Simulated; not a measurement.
# K2Fe4Cl6, PBE: a self-consistent calculation at fixed positions

Program: an electronic-structure code (development build), plane waves with its own PAW datasets. The cell is a known structure type with other elements put in, then strained and with its atoms displaced. It was generated, and needn't be a real material.

## Input

Lengths are in Å, energies in eV and positions fractional. Keys for the starting density, mixing and convergence are left out.

```yaml
crystal:
  lattice:
    - [4.674841, 5.681834, -0.025687]
    - [4.879591, -5.849748, 0.067903]
    - [-0.024931, 0.045327, -5.613577]
  atoms:
    - { symbol: K, position: [0.678189, 0.335272, 0.746576] }
    - { symbol: K, position: [0.333777, 0.671704, 0.25728] }
    - { symbol: Fe, position: [0.85458, 0.848325, 0.998822] }
    - { symbol: Fe, position: [0.151933, 0.150152, 0.49948] }
    - { symbol: Fe, position: [0.15068, 0.149618, 0.003458] }
    - { symbol: Fe, position: [0.84717, 0.859307, 0.486132] }
    - { symbol: Cl, position: [0.121509, 0.909501, 0.732719] }
    - { symbol: Cl, position: [0.882837, 0.114075, 0.252062] }
    - { symbol: Cl, position: [0.614182, 0.834707, 0.749905] }
    - { symbol: Cl, position: [0.392465, 0.165552, 0.24662] }
    - { symbol: Cl, position: [0.833119, 0.619292, 0.246733] }
    - { symbol: Cl, position: [0.171705, 0.382802, 0.754612] }
kpoints:
  mp_grid: { grid: [3, 3, 3], shift: [0.0, 0.5, 0.5] }
magnetization:
  spin_polarized: false
scf:
  occupations: { method: fermi_dirac }
  lower_state_search: "off"
hamiltonian:
  pseudopotentials: { kind: paw }
  xc: pbe
basis:
  ecutwfc: 420
```

## Result

- Free energy: -27477.7945 eV per cell, -2289.8162 eV per atom (its zero depends on the PAW datasets)
- Energy extrapolated to zero smearing: -27477.4211 eV per cell
- Valence electrons: 124
- k-points at the start of the run: 14
- Spin: not polarised

Electrons near each atom are the smooth valence density's integral over a sphere (radii in Å: K 1.40, Fe 1.40, Cl 1.28). The spheres may overlap, only waves up to 11 Å⁻¹ are summed, and the values aren't ionic charges.

| Atom | Electrons |
|---|---|
| K 1 | 7.77 |
| K 2 | 7.77 |
| Fe 3 | 15.69 |
| Fe 4 | 15.82 |
| Fe 5 | 15.75 |
| Fe 6 | 15.75 |
| Cl 7 | 6.35 |
| Cl 8 | 6.31 |
| Cl 9 | 6.32 |
| Cl 10 | 6.32 |
| Cl 11 | 6.33 |
| Cl 12 | 6.32 |

Long-wave Fourier components of the smooth valence density, as its integral over the cell times exp(-iG·r), in electrons:

| h k l | d, Å | Re | Im |
|---|---|---|---|
| 0 1 0 | 7.484 | 35.3 | -0.94 |
| 1 0 0 | 7.229 | 33.4 | 0.02 |
| 1 -1 0 | 5.763 | 56.5 | 0.45 |
| 0 0 1 | 5.613 | -0.72 | -1.54 |
| 1 1 0 | 4.775 | -13.0 | -0.98 |
| 0 1 -1 | 4.527 | -5.05 | 0.89 |
| 0 1 1 | 4.454 | 2.80 | -0.66 |
| 1 0 1 | 4.441 | -1.13 | -0.41 |
| 1 0 -1 | 4.426 | 1.98 | 0.59 |
| 1 -1 1 | 4.053 | 1.21 | -1.93 |
| 1 -1 -1 | 3.989 | -0.76 | -0.49 |
| 0 2 0 | 3.742 | -21.8 | 0.19 |
| 1 1 -1 | 3.652 | -3.44 | -0.14 |
| 1 1 1 | 3.622 | 0.70 | 0.31 |

This state isn't known to be the ground state.
